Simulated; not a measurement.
# O2Lu2Ag2, r2SCAN: a self-consistent calculation at fixed positions

Program: an electronic-structure code (development build), plane waves with its own PAW datasets. The cell is a known structure type with other elements put in, at an estimated volume. It was generated, and needn't be a real material.

## Input

Lengths are in Å, energies in eV and positions fractional. Keys for the starting density, mixing and convergence are left out.

```yaml
crystal:
  lattice:
    - [4.198259, 0.0, 0.0]
    - [-2.099129, 3.635801, 0.0]
    - [0.0, 0.0, 6.550552]
  atoms:
    - { symbol: O, position: [0.3333, 0.6667, 0.279] }
    - { symbol: O, position: [0.6666, 0.3333, 0.779] }
    - { symbol: Lu, position: [0.0, 0.0, 0.0] }
    - { symbol: Lu, position: [0.0, 0.0, 0.5] }
    - { symbol: Ag, position: [0.3333, 0.6667, 0.685] }
    - { symbol: Ag, position: [0.6666, 0.3333, 0.185] }
kpoints:
  mp_grid: { grid: [5, 5, 3], shift: [0.0, 0.0, 0.0] }
magnetization:
  spin_polarized: false
scf:
  occupations: { method: fermi_dirac }
  lower_state_search: "off"
hamiltonian:
  pseudopotentials: { kind: paw }
  xc: r2scan
basis:
  ecutwfc: 500
```

## Result

- Free energy: -45829.6664 eV per cell, -7638.2777 eV per atom (its zero depends on the PAW datasets)
- Energy extrapolated to zero smearing: -45829.6141 eV per cell
- Valence electrons: 100
- k-points at the start of the run: 24
- Spin: not polarised

Electrons near each atom are the smooth valence density's integral over a sphere (radii in Å: O 0.95, Lu 1.40, Ag 1.40). The spheres may overlap, only waves up to 11 Å⁻¹ are summed, and the values aren't ionic charges.

| Atom | Electrons |
|---|---|
| O 1 | 5.48 |
| O 2 | 5.48 |
| Lu 3 | 22.86 |
| Lu 4 | 22.86 |
| Ag 5 | 18.29 |
| Ag 6 | 18.29 |

Long-wave Fourier components of the smooth valence density, as its integral over the cell times exp(-iG·r), in electrons:

| h k l | d, Å | Re | Im |
|---|---|---|---|
| 0 1 0 | 3.636 | 18.6 | 0.00 |
| 1 -1 0 | 3.636 | 18.6 | -0.01 |
| 1 0 0 | 3.636 | 18.6 | -0.01 |
| 0 0 2 | 3.275 | 8.66 | -16.3 |
| 0 1 1 | 3.179 | -13.0 | -10.6 |
| 0 1 -1 | 3.179 | 13.0 | -10.6 |
| 1 -1 1 | 3.179 | -13.0 | -10.6 |
| 1 -1 -1 | 3.179 | 13.0 | -10.6 |
| 1 0 1 | 3.179 | 13.0 | 10.6 |
| 1 0 -1 | 3.179 | -13.0 | 10.6 |
| 0 1 2 | 2.433 | 40.6 | 6.32 |
| 0 1 -2 | 2.433 | 40.6 | -6.32 |
| 1 0 2 | 2.433 | 40.6 | 6.33 |
| 1 0 -2 | 2.433 | 40.6 | -6.32 |

This state isn't known to be the ground state.
